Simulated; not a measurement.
# Be4Er4Ge8, a composed functional: a self-consistent calculation at fixed positions

Program: an electronic-structure code (development build), plane waves with its own PAW datasets. The cell is a known structure type with other elements put in, at an estimated volume. It was generated, and needn't be a real material.

## Input

Lengths are in Å, energies in eV and positions fractional. Keys for the starting density, mixing and convergence are left out.

```yaml
crystal:
  lattice:
    - [0.0, 0.0, 8.407306]
    - [4.147358, 0.0, 0.0]
    - [2.073679, 7.861831, -4.203653]
  atoms:
    - { symbol: Be, position: [0.4006, 0.3534, 0.2932] }
    - { symbol: Be, position: [0.1074, 0.6466, 0.7068] }
    - { symbol: Be, position: [0.5994, 0.6466, 0.7068] }
    - { symbol: Be, position: [0.8926, 0.3534, 0.2932] }
    - { symbol: Er, position: [0.6866, 0.8134, 0.3732] }
    - { symbol: Er, position: [0.3134, 0.1866, 0.6268] }
    - { symbol: Ge, position: [0.5848, 0.4152, 0.1696] }
    - { symbol: Ge, position: [0.4152, 0.5848, 0.8304] }
    - { symbol: Ge, position: [0.0753, 0.4247, 0.1506] }
    - { symbol: Ge, position: [0.9247, 0.5753, 0.8494] }
    - { symbol: Er, position: [0.2595, 0.0, 0.0] }
    - { symbol: Er, position: [0.7405, 0.0, 0.0] }
    - { symbol: Ge, position: [0.6324, 0.2091, 0.5818] }
    - { symbol: Ge, position: [0.0506, 0.7909, 0.4182] }
    - { symbol: Ge, position: [0.3676, 0.7909, 0.4182] }
    - { symbol: Ge, position: [0.9494, 0.2091, 0.5818] }
kpoints:
  mp_grid: { grid: [3, 5, 3], shift: [0.0, 0.0, 0.0] }
magnetization:
  spin_polarized: false
scf:
  occupations: { method: fermi_dirac, width: 0.064 }
  lower_state_search: "off"
hamiltonian:
  pseudopotentials: { kind: paw }
  xc: { exchange: { slater: 0.23, b88: 0.77 }, correlation: pbe }
basis:
  ecutwfc: 420
```

## Result

- Free energy: -82746.2116 eV per cell, -5171.6382 eV per atom (its zero depends on the PAW datasets)
- Energy extrapolated to zero smearing: -82745.6578 eV per cell
- Valence electrons: 208
- k-points at the start of the run: 16
- Spin: not polarised

Electrons near each atom are the smooth valence density's integral over a sphere (radii in Å: Be 1.31, Er 1.40, Ge 1.40). The spheres may overlap, only waves up to 11 Å⁻¹ are summed, and the values aren't ionic charges.

| Atom | Electrons |
|---|---|
| Be 1 | 2.07 |
| Be 2 | 2.07 |
| Be 3 | 2.07 |
| Be 4 | 2.07 |
| Er 5 | 20.32 |
| Er 6 | 20.32 |
| Ge 7 | 13.26 |
| Ge 8 | 13.26 |
| Ge 9 | 13.02 |
| Ge 10 | 13.02 |
| Er 11 | 20.01 |
| Er 12 | 20.01 |
| Ge 13 | 13.07 |
| Ge 14 | 13.07 |
| Ge 15 | 13.07 |
| Ge 16 | 13.07 |

Long-wave Fourier components of the smooth valence density, as its integral over the cell times exp(-iG·r), in electrons:

| h k l | d, Å | Re | Im |
|---|---|---|---|
| 0 0 1 | 7.862 | -7.14 | 0.00 |
| 1 0 0 | 7.414 | -10.4 | 0.00 |
| 1 0 -1 | 7.414 | -10.4 | 0.00 |
| 1 0 1 | 4.448 | 17.8 | 0.00 |
| 1 0 -2 | 4.448 | 17.8 | 0.00 |
| 2 0 -1 | 4.204 | 23.1 | 0.00 |
| 0 1 0 | 4.010 | 17.0 | 0.00 |
| 0 1 1 | 4.010 | 17.1 | 0.00 |
| 0 0 2 | 3.931 | 33.4 | 0.00 |
| 1 1 0 | 3.719 | -11.3 | 0.00 |
| 1 -1 -1 | 3.719 | -11.3 | 0.00 |
| 2 0 0 | 3.707 | -16.1 | 0.00 |
| 2 0 -2 | 3.707 | -16.1 | 0.00 |
| 1 1 1 | 3.362 | -1.66 | 0.00 |

This state isn't known to be the ground state.
